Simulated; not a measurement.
# Hg4Pd4, a composed functional: a self-consistent calculation at fixed positions

Program: an electronic-structure code (development build), plane waves with its own PAW datasets. The cell is a crystal's, with a point defect. It was generated, and needn't be a real material.

## Input

Lengths are in Å, energies in eV and positions fractional. Keys for the starting density, mixing and convergence are left out.

```yaml
crystal:
  lattice:
    - [5.879202, 0.006815, 0.033495]
    - [0.006815, 5.913505, -0.015765]
    - [0.022492, -0.010586, 3.949585]
  atoms:
    - { symbol: Hg, position: [0.996878, 0.039022, 0.044969] }
    - { symbol: Hg, position: [0.994995, 0.492257, 0.992052] }
    - { symbol: Hg, position: [0.501394, 0.021494, 0.063434] }
    - { symbol: Pd, position: [0.456359, 0.560348, 0.940964] }
    - { symbol: Pd, position: [0.255408, 0.181153, 0.488362] }
    - { symbol: Pd, position: [0.285033, 0.738582, 0.501068] }
    - { symbol: Pd, position: [0.725196, 0.297664, 0.565727] }
    - { symbol: Hg, position: [0.719842, 0.773543, 0.561522] }
kpoints:
  mp_grid: { grid: [3, 3, 5], shift: [0.5, 0.0, 0.5] }
magnetization:
  spin_polarized: false
scf:
  occupations: { method: gaussian, width: 0.0682 }
  lower_state_search: "off"
hamiltonian:
  pseudopotentials: { kind: paw }
  xc: { exchange: { rpbe: 0.1, pbe: 0.9 }, correlation: lyp }
basis:
  ecutwfc: 420
```

## Result

- Free energy: -83079.6321 eV per cell, -10384.9540 eV per atom (its zero depends on the PAW datasets)
- Energy extrapolated to zero smearing: -83079.6305 eV per cell
- Valence electrons: 152
- k-points at the start of the run: 23
- Spin: not polarised

Electrons near each atom are the smooth valence density's integral over a sphere (radii in Å: Hg 1.40, Pd 1.40). The spheres may overlap, only waves up to 11 Å⁻¹ are summed, and the values aren't ionic charges.

| Atom | Electrons |
|---|---|
| Hg 1 | 18.80 |
| Hg 2 | 18.73 |
| Hg 3 | 18.92 |
| Pd 4 | 17.62 |
| Pd 5 | 17.54 |
| Pd 6 | 17.59 |
| Pd 7 | 17.34 |
| Hg 8 | 18.85 |

Long-wave Fourier components of the smooth valence density, as its integral over the cell times exp(-iG·r), in electrons:

| h k l | d, Å | Re | Im |
|---|---|---|---|
| 0 1 0 | 5.913 | 5.35 | 1.89 |
| 1 0 0 | 5.879 | -7.71 | -1.90 |
| 1 1 0 | 4.174 | -1.76 | -14.3 |
| 1 -1 0 | 4.164 | -3.69 | 7.51 |
| 0 0 1 | 3.949 | 1.79 | 6.08 |
| 1 0 1 | 3.296 | 0.49 | -5.16 |
| 0 1 -1 | 3.292 | 2.10 | 11.2 |
| 0 1 1 | 3.276 | -6.64 | -18.4 |
| 1 0 -1 | 3.261 | 19.3 | 2.72 |
| 0 2 0 | 2.957 | 3.18 | -16.2 |
| 2 0 0 | 2.939 | 2.42 | 4.66 |
| 1 -1 1 | 2.883 | -6.15 | 14.4 |
| 1 1 1 | 2.875 | -0.19 | 10.6 |
| 1 1 -1 | 2.863 | -2.03 | -0.68 |

This state isn't known to be the ground state.
